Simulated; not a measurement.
# Ir, a composed functional: a self-consistent calculation at fixed positions

Program: an electronic-structure code (development build), plane waves with its own PAW datasets. The system is an isolated atom, molecule or cluster in a periodic box.

## Input

Lengths are in Å, energies in eV and positions fractional. Keys for the starting density, mixing and convergence are left out.

```yaml
crystal:
  lattice:
    - [10.43278, 0.0, 0.0]
    - [0.0, 10.095467, 0.0]
    - [0.0, 0.0, 10.342039]
  atoms:
    - { symbol: Ir, position: [0.5, 0.5, 0.5], spin: 3.0 }
kpoints:
  mp_grid: { grid: [1, 1, 1], shift: [0, 0, 0] }
magnetization:
  spin_polarized: true
scf:
  occupations: { method: fermi_dirac }
hamiltonian:
  pseudopotentials: { kind: paw }
  xc: { exchange: pbe, correlation: pbe, exx: { coeff: 0.174 } }
basis:
  ecutwfc: 420
```

## Result

- Free energy: -11927.8183 eV per cell, -11927.8183 eV per atom (its zero depends on the PAW datasets)
- Valence electrons: 17
- Spin: collinear
- Total spin moment of the cell: about 3.0 μB

Electrons near each atom are the smooth valence density's integral over a sphere (radii in Å: Ir 1.40). The spheres may overlap, only waves up to 11 Å⁻¹ are summed, and the values aren't ionic charges. The spin moments are the program's own, from other spheres that don't overlap.

| Atom | Electrons | Spin moment, μB |
|---|---|---|
| Ir 1 | 15.36 | 3.00 |

Long-wave Fourier components of the smooth valence density, as its integral over the cell times exp(-iG·r), in electrons:

| h k l | d, Å | Re | Im |
|---|---|---|---|
| 1 0 0 | 10.433 | -16.2 | 0.00 |
| 0 0 1 | 10.342 | -16.1 | 0.00 |
| 0 1 0 | 10.095 | -16.1 | 0.00 |
| 1 0 1 | 7.345 | 15.4 | 0.00 |
| 1 0 -1 | 7.345 | 15.4 | 0.00 |
| 1 1 0 | 7.255 | 15.3 | 0.00 |
| 1 -1 0 | 7.255 | 15.3 | 0.00 |
| 0 1 1 | 7.224 | 15.3 | 0.00 |
| 0 1 -1 | 7.224 | 15.3 | 0.00 |
| 1 1 1 | 5.939 | -14.6 | 0.00 |
| 1 1 -1 | 5.939 | -14.6 | 0.00 |
| 1 -1 1 | 5.939 | -14.6 | 0.00 |
| 1 -1 -1 | 5.939 | -14.6 | 0.00 |
| 2 0 0 | 5.216 | 14.0 | 0.00 |

This state isn't known to be the ground state.
